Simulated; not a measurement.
# Zn4Ga2Cu2Se8, revPBE: a self-consistent calculation at fixed positions

Program: an electronic-structure code (development build), plane waves with its own PAW datasets. The cell is a slab in vacuum. It was generated, and needn't be a real material.

## Input

Lengths are in Å, energies in eV and positions fractional. Keys for the starting density, mixing and convergence are left out.

```yaml
crystal:
  lattice:
    - [6.674968, 0.0, 0.0]
    - [7.9e-05, 7.764165, 0.0]
    - [0.0, 0.0, 21.07897496]
  atoms:
    - { symbol: Zn, position: [0.725541, 0.558562, 0.44459442] }
    - { symbol: Zn, position: [0.052895, 0.075129, 0.58675688] }
    - { symbol: Zn, position: [0.73118, 0.058279, 0.44660517] }
    - { symbol: Zn, position: [0.039066, 0.570445, 0.59180769] }
    - { symbol: Ga, position: [0.1874, 0.314211, 0.44606623] }
    - { symbol: Ga, position: [0.558901, 0.814714, 0.59675459] }
    - { symbol: Cu, position: [0.205006, 0.817713, 0.45163355] }
    - { symbol: Cu, position: [0.556942, 0.304603, 0.59621789] }
    - { symbol: Se, position: [0.384033, 0.062788, 0.40604552] }
    - { symbol: Se, position: [0.726821, 0.55822, 0.56693116] }
    - { symbol: Se, position: [0.883126, 0.315213, 0.41261597] }
    - { symbol: Se, position: [0.195233, 0.817847, 0.55756584] }
    - { symbol: Se, position: [0.382862, 0.560534, 0.40566654] }
    - { symbol: Se, position: [0.70093, 0.053069, 0.55487561] }
    - { symbol: Se, position: [0.860672, 0.819179, 0.40324542] }
    - { symbol: Se, position: [0.226484, 0.288996, 0.55376858] }
kpoints:
  mp_grid: { grid: [3, 3, 1], shift: [0.5, 0.0, 0.0] }
magnetization:
  spin_polarized: false
scf:
  occupations: { method: fermi_dirac }
  lower_state_search: "off"
hamiltonian:
  pseudopotentials: { kind: paw }
  xc: revpbe
efield:
  axis: 3
  dipole_correction: true
basis:
  ecutwfc: 420
```

## Result

- Free energy: -77913.1222 eV per cell, -4869.5701 eV per atom (its zero depends on the PAW datasets)
- Energy extrapolated to zero smearing: -77913.0404 eV per cell
- Valence electrons: 240
- k-points at the start of the run: 5
- Spin: not polarised

Electrons near each atom are the smooth valence density's integral over a sphere (radii in Å: Zn 1.40, Ga 1.40, Cu 1.40, Se 1.40). The spheres may overlap, only waves up to 11 Å⁻¹ are summed, and the values aren't ionic charges.

| Atom | Electrons |
|---|---|
| Zn 1 | 11.50 |
| Zn 2 | 11.62 |
| Zn 3 | 11.70 |
| Zn 4 | 11.51 |
| Ga 5 | 12.46 |
| Ga 6 | 12.11 |
| Cu 7 | 18.63 |
| Cu 8 | 18.55 |
| Se 9 | 15.03 |
| Se 10 | 15.33 |
| Se 11 | 15.38 |
| Se 12 | 15.31 |
| Se 13 | 15.03 |
| Se 14 | 15.33 |
| Se 15 | 15.12 |
| Se 16 | 15.38 |

Long-wave Fourier components of the smooth valence density, as its integral over the cell times exp(-iG·r), in electrons:

| h k l | d, Å | Re | Im |
|---|---|---|---|
| 0 0 1 | 21.079 | -211 | 0.33 |
| 0 0 2 | 10.540 | 133 | -1.05 |
| 0 1 0 | 7.764 | 4.31 | -1.56 |
| 0 1 1 | 7.286 | 0.02 | -0.62 |
| 0 1 -1 | 7.286 | -9.24 | 3.34 |
| 0 0 3 | 7.026 | -34.9 | 2.03 |
| 1 0 0 | 6.675 | -1.38 | -0.42 |
| 1 0 1 | 6.364 | -5.02 | -3.77 |
| 1 0 -1 | 6.364 | 4.06 | 7.17 |
| 0 1 2 | 6.251 | -2.41 | 2.20 |
| 0 1 -2 | 6.251 | 13.2 | -3.49 |
| 1 0 2 | 5.639 | 12.5 | 3.97 |
| 1 0 -2 | 5.639 | -2.46 | -13.8 |
| 0 0 4 | 5.270 | -54.5 | -2.48 |

This state isn't known to be the ground state.
